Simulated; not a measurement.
# Cu4Sm2, PBE: a self-consistent calculation at fixed positions

Program: an electronic-structure code (development build), plane waves with its own PAW datasets. The cell is a known structure type with other elements put in, at an estimated volume. It was generated, and needn't be a real material.

## Input

Lengths are in Å, energies in eV and positions fractional. Keys for the starting density, mixing and convergence are left out.

```yaml
crystal:
  lattice:
    - [4.03599, 0.0, 0.0]
    - [0.0, 4.03599, 0.0]
    - [0.0, 0.0, 6.158121]
  atoms:
    - { symbol: Cu, position: [0.0, 0.0, 0.0] }
    - { symbol: Cu, position: [0.5, 0.5, 0.0] }
    - { symbol: Cu, position: [0.0, 0.5, 0.27] }
    - { symbol: Cu, position: [0.5, 0.0, 0.73] }
    - { symbol: Sm, position: [0.0, 0.5, 0.7] }
    - { symbol: Sm, position: [0.5, 0.0, 0.3] }
kpoints:
  mp_grid: { grid: [5, 5, 3], shift: [0.0, 0.0, 0.5] }
magnetization:
  spin_polarized: false
scf:
  occupations: { method: gaussian, width: 0.0172 }
  lower_state_search: "off"
hamiltonian:
  pseudopotentials: { kind: paw }
  xc: pbe
basis:
  ecutwfc: 420
```

## Result

- Free energy: -42979.3324 eV per cell, -7163.2221 eV per atom (its zero depends on the PAW datasets)
- Energy extrapolated to zero smearing: -42979.3286 eV per cell
- Valence electrons: 108
- k-points at the start of the run: 12
- Spin: not polarised

Electrons near each atom are the smooth valence density's integral over a sphere (radii in Å: Cu 1.40, Sm 1.40). The spheres may overlap, only waves up to 11 Å⁻¹ are summed, and the values aren't ionic charges.

| Atom | Electrons |
|---|---|
| Cu 1 | 18.73 |
| Cu 2 | 18.73 |
| Cu 3 | 18.74 |
| Cu 4 | 18.74 |
| Sm 5 | 13.87 |
| Sm 6 | 13.87 |

Long-wave Fourier components of the smooth valence density, as its integral over the cell times exp(-iG·r), in electrons:

| h k l | d, Å | Re | Im |
|---|---|---|---|
| 0 0 1 | 6.158 | 22.6 | 0.00 |
| 0 1 1 | 3.376 | 0.00 | 12.0 |
| 0 1 -1 | 3.376 | 0.00 | -12.0 |
| 1 0 1 | 3.376 | 0.00 | -12.0 |
| 1 0 -1 | 3.376 | 0.00 | 12.0 |
| 0 0 2 | 3.079 | -13.4 | 0.00 |
| 1 1 0 | 2.854 | -16.4 | 0.00 |
| 1 -1 0 | 2.854 | -16.4 | 0.00 |
| 1 1 1 | 2.589 | 35.0 | 0.00 |
| 1 1 -1 | 2.589 | 35.0 | 0.00 |
| 1 -1 1 | 2.589 | 35.0 | 0.00 |
| 1 -1 -1 | 2.589 | 35.0 | 0.00 |
| 0 1 2 | 2.448 | 0.00 | 1.51 |
| 0 1 -2 | 2.448 | 0.00 | -1.51 |

This state isn't known to be the ground state.
